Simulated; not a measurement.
# Mg6Sb4, r2SCAN: a self-consistent calculation at fixed positions

Program: an electronic-structure code (development build), plane waves with its own PAW datasets. The cell is a slab in vacuum. It was generated, and needn't be a real material.

## Input

Lengths are in Å, energies in eV and positions fractional. Keys for the starting density, mixing and convergence are left out.

```yaml
crystal:
  lattice:
    - [4.693007, 0.0, 0.0]
    - [0.042314, -7.544977, 0.0]
    - [0.0, 0.0, 23.74387041]
  atoms:
    - { symbol: Mg, position: [0.064009, 0.63663, 0.43158936] }
    - { symbol: Mg, position: [0.593757, 0.622545, 0.58590957] }
    - { symbol: Mg, position: [0.581729, 0.374331, 0.35798713] }
    - { symbol: Mg, position: [0.063808, 0.352507, 0.53757043] }
    - { symbol: Sb, position: [0.069096, 0.235001, 0.42693752] }
    - { symbol: Sb, position: [0.504972, 0.256997, 0.59318918] }
    - { symbol: Sb, position: [0.600034, 0.806294, 0.36163307] }
    - { symbol: Sb, position: [0.06655, 0.74174, 0.5308113] }
    - { symbol: Mg, position: [0.574567, 0.976128, 0.47144935] }
    - { symbol: Mg, position: [0.078399, 0.977344, 0.64201287] }
kpoints:
  mp_grid: { grid: [4, 3, 1], shift: [0.0, 0.0, 0.0] }
magnetization:
  spin_polarized: false
scf:
  occupations: { method: fermi_dirac }
  lower_state_search: "off"
hamiltonian:
  pseudopotentials: { kind: paw }
  xc: r2scan
efield:
  axis: 3
  dipole_correction: true
  amplitude: 0.053
basis:
  ecutwfc: 500
```

## Result

- Free energy: -37554.3649 eV per cell, -3755.4365 eV per atom (its zero depends on the PAW datasets)
- Energy extrapolated to zero smearing: -37554.2961 eV per cell
- Valence electrons: 120
- k-points at the start of the run: 7
- Spin: not polarised

Electrons near each atom are the smooth valence density's integral over a sphere (radii in Å: Mg 1.40, Sb 1.40). The spheres may overlap, only waves up to 11 Å⁻¹ are summed, and the values aren't ionic charges.

| Atom | Electrons |
|---|---|
| Mg 1 | 8.90 |
| Mg 2 | 8.83 |
| Mg 3 | 8.60 |
| Mg 4 | 8.98 |
| Sb 5 | 13.15 |
| Sb 6 | 13.20 |
| Sb 7 | 12.99 |
| Sb 8 | 13.31 |
| Mg 9 | 8.62 |
| Mg 10 | 8.57 |

Long-wave Fourier components of the smooth valence density, as its integral over the cell times exp(-iG·r), in electrons:

| h k l | d, Å | Re | Im |
|---|---|---|---|
| 0 0 1 | 23.744 | -99.2 | -5.39 |
| 0 0 2 | 11.872 | 49.8 | 4.82 |
| 0 0 3 | 7.915 | -0.40 | 2.14 |
| 0 1 0 | 7.545 | -1.76 | 1.38 |
| 0 1 1 | 7.191 | 7.33 | 2.72 |
| 0 1 -1 | 7.191 | -1.45 | -4.21 |
| 0 1 2 | 6.368 | -9.85 | -1.46 |
| 0 1 -2 | 6.368 | 0.21 | 1.81 |
| 0 0 4 | 5.936 | -25.8 | -10.0 |
| 0 1 3 | 5.461 | 5.28 | -8.10 |
| 0 1 -3 | 5.461 | 2.87 | 4.13 |
| 0 0 5 | 4.749 | 25.2 | 12.4 |
| 1 0 0 | 4.693 | 1.35 | -0.56 |
| 0 1 4 | 4.665 | 5.45 | 21.8 |

This state isn't known to be the ground state.
